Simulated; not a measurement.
# Ge2Zn2Na4F8, PBE: a self-consistent calculation at fixed positions

Program: an electronic-structure code (development build), plane waves with its own PAW datasets. The cell is a slab in vacuum. It was generated, and needn't be a real material.

## Input

Lengths are in Å, energies in eV and positions fractional. Keys for the starting density, mixing and convergence are left out.

```yaml
crystal:
  lattice:
    - [5.385485, 0.0, 0.0]
    - [0.017507, 7.254178, 0.0]
    - [0.0, 0.0, 22.12857936]
  atoms:
    - { symbol: Ge, position: [0.010425, 0.230531, 0.4918746] }
    - { symbol: Ge, position: [0.482464, 0.739102, 0.39037418] }
    - { symbol: Zn, position: [0.034901, 0.001248, 0.61192084] }
    - { symbol: Zn, position: [0.484536, 0.466776, 0.51582643] }
    - { symbol: Na, position: [0.488781, 0.248311, 0.39535192] }
    - { symbol: Na, position: [0.006197, 0.739678, 0.4793534] }
    - { symbol: Na, position: [0.497473, 0.000223, 0.52205076] }
    - { symbol: Na, position: [0.00374, 0.508336, 0.60632917] }
    - { symbol: F, position: [0.946835, 0.222063, 0.41527148] }
    - { symbol: F, position: [0.411322, 0.713888, 0.45956178] }
    - { symbol: F, position: [0.343112, 0.273241, 0.49708481] }
    - { symbol: F, position: [0.802423, 0.787782, 0.38411865] }
    - { symbol: F, position: [0.948144, 0.045283, 0.51920578] }
    - { symbol: F, position: [0.440937, 0.551804, 0.60584317] }
    - { symbol: F, position: [0.897983, 0.45691, 0.52009352] }
    - { symbol: F, position: [0.357885, 0.9418, 0.61588135] }
kpoints:
  mp_grid: { grid: [4, 3, 1], shift: [0.5, 0.0, 0.0] }
magnetization:
  spin_polarized: false
scf:
  occupations: { method: gaussian, width: 0.0104 }
  lower_state_search: "off"
hamiltonian:
  pseudopotentials: { kind: paw }
  xc: pbe
efield:
  axis: 3
  dipole_correction: true
basis:
  ecutwfc: 420
```

## Result

- Free energy: -27635.5084 eV per cell, -1727.2193 eV per atom (its zero depends on the PAW datasets)
- Energy extrapolated to zero smearing: -27635.5084 eV per cell
- Valence electrons: 144
- k-points at the start of the run: 6
- Spin: not polarised

Electrons near each atom are the smooth valence density's integral over a sphere (radii in Å: Ge 1.40, Zn 1.40, Na 1.40, F 0.96). The spheres may overlap, only waves up to 11 Å⁻¹ are summed, and the values aren't ionic charges.

| Atom | Electrons |
|---|---|
| Ge 1 | 15.89 |
| Ge 2 | 14.48 |
| Zn 3 | 11.53 |
| Zn 4 | 12.10 |
| Na 5 | 8.22 |
| Na 6 | 8.32 |
| Na 7 | 8.35 |
| Na 8 | 8.35 |
| F 9 | 6.76 |
| F 10 | 6.93 |
| F 11 | 6.92 |
| F 12 | 6.74 |
| F 13 | 7.01 |
| F 14 | 6.63 |
| F 15 | 6.76 |
| F 16 | 6.71 |

Long-wave Fourier components of the smooth valence density, as its integral over the cell times exp(-iG·r), in electrons:

| h k l | d, Å | Re | Im |
|---|---|---|---|
| 0 0 1 | 22.129 | -127 | 0.14 |
| 0 0 2 | 11.064 | 82.7 | 0.18 |
| 0 0 3 | 7.376 | -32.9 | -1.04 |
| 0 1 0 | 7.254 | 0.78 | -0.90 |
| 0 1 1 | 6.893 | 4.31 | 5.95 |
| 0 1 -1 | 6.893 | -2.84 | 2.61 |
| 0 1 2 | 6.066 | -9.60 | -14.3 |
| 0 1 -2 | 6.066 | 1.12 | -10.4 |
| 0 0 4 | 5.532 | -1.44 | 1.88 |
| 1 0 0 | 5.386 | -0.23 | -8.60 |
| 1 0 1 | 5.233 | 7.45 | 19.2 |
| 1 0 -1 | 5.233 | -9.89 | -4.14 |
| 0 1 3 | 5.172 | 12.2 | 20.7 |
| 0 1 -3 | 5.172 | 2.40 | 19.7 |

This state isn't known to be the ground state.
